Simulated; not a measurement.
# Ti2O4, B3LYP: a self-consistent calculation at fixed positions

Program: an electronic-structure code (development build), plane waves with its own PAW datasets. The cell is strained, with displaced atoms. It was generated, and needn't be a real material.

## Input

Lengths are in Å, energies in eV and positions fractional. Keys for the starting density, mixing and convergence are left out.

```yaml
crystal:
  lattice:
    - [-1.85737188, 1.86071655, 4.77013518]
    - [1.9225055, -1.87628277, 4.80221146]
    - [1.86054109, 1.87945198, -4.77632239]
  atoms:
    - { symbol: Ti, position: [0.99715985, 0.99934326, 0.99607763], spin: 1.0 }
    - { symbol: Ti, position: [0.75326258, 0.24850523, 0.49974542], spin: 1.0 }
    - { symbol: O, position: [0.17298703, 0.18080375, 0.00090078] }
    - { symbol: O, position: [0.92984359, 0.43051021, 0.50172939] }
    - { symbol: O, position: [0.56135254, 0.07355111, 0.49310218] }
    - { symbol: O, position: [0.82739187, 0.81869364, 0.00184237] }
kpoints:
  mp_grid: { grid: [3, 3, 4], shift: [0, 0, 0] }
magnetization:
  spin_polarized: true
scf:
  occupations: { method: fermi_dirac, width: 0.0849 }
hamiltonian:
  pseudopotentials: { kind: paw }
  xc: b3lyp
basis:
  ecutwfc: 420
```

## Result

The hybrid ran on the mesh above. Its free energy and density were then corrected to a 5×5×7 mesh, by adding the change that a BLYP run showed between the two meshes.

- Free energy: -7293.1350 eV per cell, -1215.5225 eV per atom (its zero depends on the PAW datasets)
- Valence electrons: 48
- k-points at the start of the run: 19
- Spin: collinear, with every site's spin moment under 0.01 μB

Electrons near each atom are the smooth valence density's integral over a sphere (radii in Å: Ti 1.40, O 0.95). The spheres may overlap, only waves up to 11 Å⁻¹ are summed, and the values aren't ionic charges.

| Atom | Electrons |
|---|---|
| Ti 1 | 12.97 |
| Ti 2 | 12.79 |
| O 3 | 5.96 |
| O 4 | 5.94 |
| O 5 | 5.95 |
| O 6 | 5.94 |

Long-wave Fourier components of the smooth valence density, as its integral over the cell times exp(-iG·r), in electrons:

| h k l | d, Å | Re | Im |
|---|---|---|---|
| 1 1 -1 | 4.786 | 0.23 | 0.02 |
| 0 1 0 | 3.534 | 12.2 | -12.2 |
| 1 0 -1 | 3.502 | 12.4 | -12.1 |
| 0 1 -1 | 3.487 | 12.1 | 12.3 |
| 1 0 0 | 3.480 | 12.5 | 12.0 |
| 0 0 1 | 2.662 | 0.01 | -0.07 |
| 1 -1 0 | 2.657 | 0.01 | -0.07 |
| 1 2 -1 | 2.455 | -1.77 | -1.75 |
| 1 2 -2 | 2.431 | -1.48 | 1.43 |
| 2 1 -1 | 2.423 | -2.15 | 1.62 |
| 2 1 -2 | 2.423 | -1.46 | -1.82 |
| 2 2 -2 | 2.393 | 8.03 | -0.21 |
| 0 2 -1 | 2.335 | 2.15 | 0.14 |
| 1 1 0 | 2.333 | 2.11 | -0.02 |

This state isn't known to be the ground state. A hybrid can settle in a wrong state on a partly filled d or f shell, so these values are doubtful.
